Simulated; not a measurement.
# Se4La2RbMo, a composed functional: a self-consistent calculation at fixed positions

Program: an electronic-structure code (development build), plane waves with its own PAW datasets. The cell is a crystal's, with a point defect. It was generated, and needn't be a real material.

## Input

Lengths are in Å, energies in eV and positions fractional. Keys for the starting density, mixing and convergence are left out.

```yaml
crystal:
  lattice:
    - [6.29708, 3.6644, -0.097064]
    - [-2.117995, 3.697255, 0.018558]
    - [1.995919, 1.20016, 7.683527]
  atoms:
    - { symbol: Se, position: [0.260837, 0.518934, 0.698266] }
    - { symbol: Se, position: [0.738148, 0.018222, 0.731184] }
    - { symbol: Se, position: [0.254079, 0.052849, 0.305827] }
    - { symbol: Se, position: [0.748736, 0.48151, 0.260535] }
    - { symbol: La, position: [0.996342, 0.516137, 0.478661] }
    - { symbol: La, position: [0.481143, 0.965901, 0.505727] }
    - { symbol: Rb, position: [0.983807, 0.004679, 0.996136] }
    - { symbol: Mo, position: [0.521391, 0.488247, 0.981858] }
kpoints:
  mp_grid: { grid: [3, 4, 3], shift: [0.5, 0.0, 0.0] }
magnetization:
  spin_polarized: false
scf:
  occupations: { method: fermi_dirac }
  lower_state_search: "off"
hamiltonian:
  pseudopotentials: { kind: paw }
  xc: { exchange: slater, correlation: pbe }
basis:
  ecutwfc: 420
```

## Result

- Free energy: -41332.1297 eV per cell, -5166.5162 eV per atom (its zero depends on the PAW datasets)
- Energy extrapolated to zero smearing: -41331.9869 eV per cell
- Valence electrons: 109
- k-points at the start of the run: 19
- Spin: not polarised

Electrons near each atom are the smooth valence density's integral over a sphere (radii in Å: Se 1.40, La 1.40, Rb 1.40, Mo 1.40). The spheres may overlap, only waves up to 11 Å⁻¹ are summed, and the values aren't ionic charges.

| Atom | Electrons |
|---|---|
| Se 1 | 15.07 |
| Se 2 | 14.93 |
| Se 3 | 15.10 |
| Se 4 | 14.98 |
| La 5 | 8.21 |
| La 6 | 8.33 |
| Rb 7 | 7.48 |
| Mo 8 | 11.98 |

Long-wave Fourier components of the smooth valence density, as its integral over the cell times exp(-iG·r), in electrons:

| h k l | d, Å | Re | Im |
|---|---|---|---|
| 0 0 1 | 7.714 | -10.6 | 0.79 |
| 1 0 0 | 7.001 | -7.24 | 1.58 |
| 1 0 1 | 6.092 | -3.71 | 5.95 |
| 1 0 -1 | 4.589 | -3.70 | 12.8 |
| 0 1 0 | 4.261 | -4.81 | -4.67 |
| 1 0 2 | 3.861 | -0.67 | -3.27 |
| 0 0 2 | 3.857 | -18.2 | 2.78 |
| 0 1 1 | 3.744 | -9.64 | 0.43 |
| 0 1 -1 | 3.716 | 0.57 | -3.15 |
| 1 1 0 | 3.646 | 3.88 | -0.95 |
| 1 -1 0 | 3.633 | 2.88 | -0.97 |
| 2 0 1 | 3.583 | 14.4 | -2.52 |
| 1 1 1 | 3.509 | -21.1 | 7.27 |
| 2 0 0 | 3.500 | -24.3 | 0.33 |

This state isn't known to be the ground state.
